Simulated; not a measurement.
# S4Rb4Mn2, r2SCAN: a self-consistent calculation at fixed positions

Program: an electronic-structure code (development build), plane waves with its own PAW datasets. The cell is strained, with displaced atoms. It was generated, and needn't be a real material.

## Input

Lengths are in Å, energies in eV and positions fractional. Keys for the starting density, mixing and convergence are left out.

```yaml
crystal:
  lattice:
    - [0.07708, 0.018495, 6.222503]
    - [7.041831, 0.012112, 0.08717]
    - [3.493553, 6.64542, -3.048363]
  atoms:
    - { symbol: S, position: [0.903415, 0.284548, 0.803271] }
    - { symbol: S, position: [0.098393, 0.709255, 0.19961] }
    - { symbol: S, position: [0.586399, 0.094537, 0.192299] }
    - { symbol: S, position: [0.398725, 0.914415, 0.801492] }
    - { symbol: Rb, position: [0.144288, 0.195752, 0.292996] }
    - { symbol: Rb, position: [0.850872, 0.799966, 0.695909] }
    - { symbol: Rb, position: [0.349316, 0.504004, 0.692099] }
    - { symbol: Rb, position: [0.651743, 0.507246, 0.294264] }
    - { symbol: Mn, position: [0.251183, 1.5e-05, 0.001762] }
    - { symbol: Mn, position: [0.749101, 0.003882, 0.998293] }
  symmetry: { detect: false, time_reversal: true }
kpoints:
  mp_grid: { grid: [3, 3, 3], shift: [0.0, 0.0, 0.5] }
magnetization:
  spin_polarized: true
scf:
  occupations: { method: methfessel_paxton, width: 0.021 }
  lower_state_search: "off"
hamiltonian:
  pseudopotentials: { kind: paw }
  xc: r2scan
basis:
  ecutwfc: 500
```

## Result

- Free energy: -24556.5124 eV per cell, -2455.6512 eV per atom (its zero depends on the PAW datasets)
- Energy extrapolated to zero smearing: -24556.5124 eV per cell
- Valence electrons: 90
- k-points at the start of the run: 14
- Spin: collinear
- Total spin moment of the cell: about 0.0 μB

Electrons near each atom are the smooth valence density's integral over a sphere (radii in Å: S 1.32, Rb 1.40, Mn 1.40). The spheres may overlap, only waves up to 11 Å⁻¹ are summed, and the values aren't ionic charges. The spin moments are the program's own, from other spheres that don't overlap.

| Atom | Electrons | Spin moment, μB |
|---|---|---|
| S 1 | 5.40 | 0.00 |
| S 2 | 5.38 | 0.00 |
| S 3 | 5.40 | 0.00 |
| S 4 | 5.39 | 0.00 |
| Rb 5 | 7.48 | 0.00 |
| Rb 6 | 7.47 | 0.00 |
| Rb 7 | 7.47 | 0.00 |
| Rb 8 | 7.47 | 0.00 |
| Mn 9 | 14.21 | -4.07 |
| Mn 10 | 14.15 | 4.10 |

Long-wave Fourier components of the smooth valence density, as its integral over the cell times exp(-iG·r), in electrons:

| h k l | d, Å | Re | Im |
|---|---|---|---|
| 0 0 1 | 6.649 | 25.2 | -0.32 |
| 0 1 1 | 6.230 | 23.7 | -0.87 |
| 0 1 0 | 6.213 | 23.5 | -0.06 |
| 1 0 0 | 5.647 | 0.02 | -0.29 |
| 1 0 -1 | 5.622 | 0.02 | 0.03 |
| 1 1 0 | 4.720 | -0.03 | -0.51 |
| 1 -1 -1 | 4.606 | -0.02 | -0.07 |
| 1 1 1 | 3.861 | -4.00 | -0.22 |
| 1 1 -1 | 3.837 | 3.71 | -0.73 |
| 1 -1 0 | 3.790 | 2.84 | -0.20 |
| 1 -1 -2 | 3.782 | -3.27 | 1.14 |
| 0 1 2 | 3.756 | 32.7 | 0.29 |
| 0 1 -1 | 3.745 | 33.1 | -1.19 |
| 1 0 1 | 3.620 | -0.54 | 0.04 |

This state isn't known to be the ground state.
